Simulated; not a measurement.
# Lu2KRbSe4, PBE: a self-consistent calculation at fixed positions

Program: an electronic-structure code (development build), plane waves with its own PAW datasets. The cell is a crystal's, with a point defect. It was generated, and needn't be a real material.

## Input

Lengths are in Å, energies in eV and positions fractional. Keys for the starting density, mixing and convergence are left out.

```yaml
crystal:
  lattice:
    - [6.048017, 3.50975, -0.002277]
    - [-1.989363, 3.463603, -0.003763]
    - [2.017377, 1.162687, 7.355539]
  atoms:
    - { symbol: Lu, position: [0.021078, 0.515922, 0.511895] }
    - { symbol: Lu, position: [0.485209, 0.055112, 0.500549] }
    - { symbol: K, position: [0.006182, 0.982397, 0.008456] }
    - { symbol: Rb, position: [0.524608, 0.487315, 0.990408] }
    - { symbol: Se, position: [0.282012, 0.494698, 0.715726] }
    - { symbol: Se, position: [0.750154, 0.990728, 0.69636] }
    - { symbol: Se, position: [0.204933, 0.968084, 0.310462] }
    - { symbol: Se, position: [0.753559, 0.504731, 0.292489] }
kpoints:
  mp_grid: { grid: [3, 5, 3], shift: [0.5, 0.0, 0.5] }
magnetization:
  spin_polarized: false
scf:
  occupations: { method: fermi_dirac }
  lower_state_search: "off"
hamiltonian:
  pseudopotentials: { kind: paw }
  xc: pbe
basis:
  ecutwfc: 420
```

## Result

- Free energy: -56158.4131 eV per cell, -7019.8016 eV per atom (its zero depends on the PAW datasets)
- Energy extrapolated to zero smearing: -56158.4130 eV per cell
- Valence electrons: 132
- k-points at the start of the run: 23
- Spin: not polarised

Electrons near each atom are the smooth valence density's integral over a sphere (radii in Å: Lu 1.40, K 1.40, Rb 1.40, Se 1.40). The spheres may overlap, only waves up to 11 Å⁻¹ are summed, and the values aren't ionic charges.

| Atom | Electrons |
|---|---|
| Lu 1 | 23.00 |
| Lu 2 | 22.94 |
| K 3 | 7.91 |
| Rb 4 | 7.55 |
| Se 5 | 15.27 |
| Se 6 | 15.21 |
| Se 7 | 15.29 |
| Se 8 | 15.15 |

Long-wave Fourier components of the smooth valence density, as its integral over the cell times exp(-iG·r), in electrons:

| h k l | d, Å | Re | Im |
|---|---|---|---|
| 0 0 1 | 7.356 | -48.2 | 2.23 |
| 1 0 0 | 6.667 | 1.80 | -3.26 |
| 1 0 1 | 5.905 | 1.01 | -0.77 |
| 1 0 -1 | 4.333 | -1.42 | 10.4 |
| 0 1 0 | 3.994 | -0.73 | -1.23 |
| 1 0 2 | 3.731 | 4.03 | -4.82 |
| 0 0 2 | 3.678 | 8.46 | -1.06 |
| 0 1 -1 | 3.513 | -3.19 | 5.22 |
| 0 1 1 | 3.507 | 1.35 | 1.92 |
| 2 0 1 | 3.453 | -22.0 | 0.95 |
| 1 1 0 | 3.434 | -19.0 | 10.1 |
| 1 -1 0 | 3.419 | -20.2 | -9.51 |
| 2 0 0 | 3.334 | 1.35 | -4.44 |
| 1 1 1 | 3.313 | -0.10 | -12.7 |

This state isn't known to be the ground state.
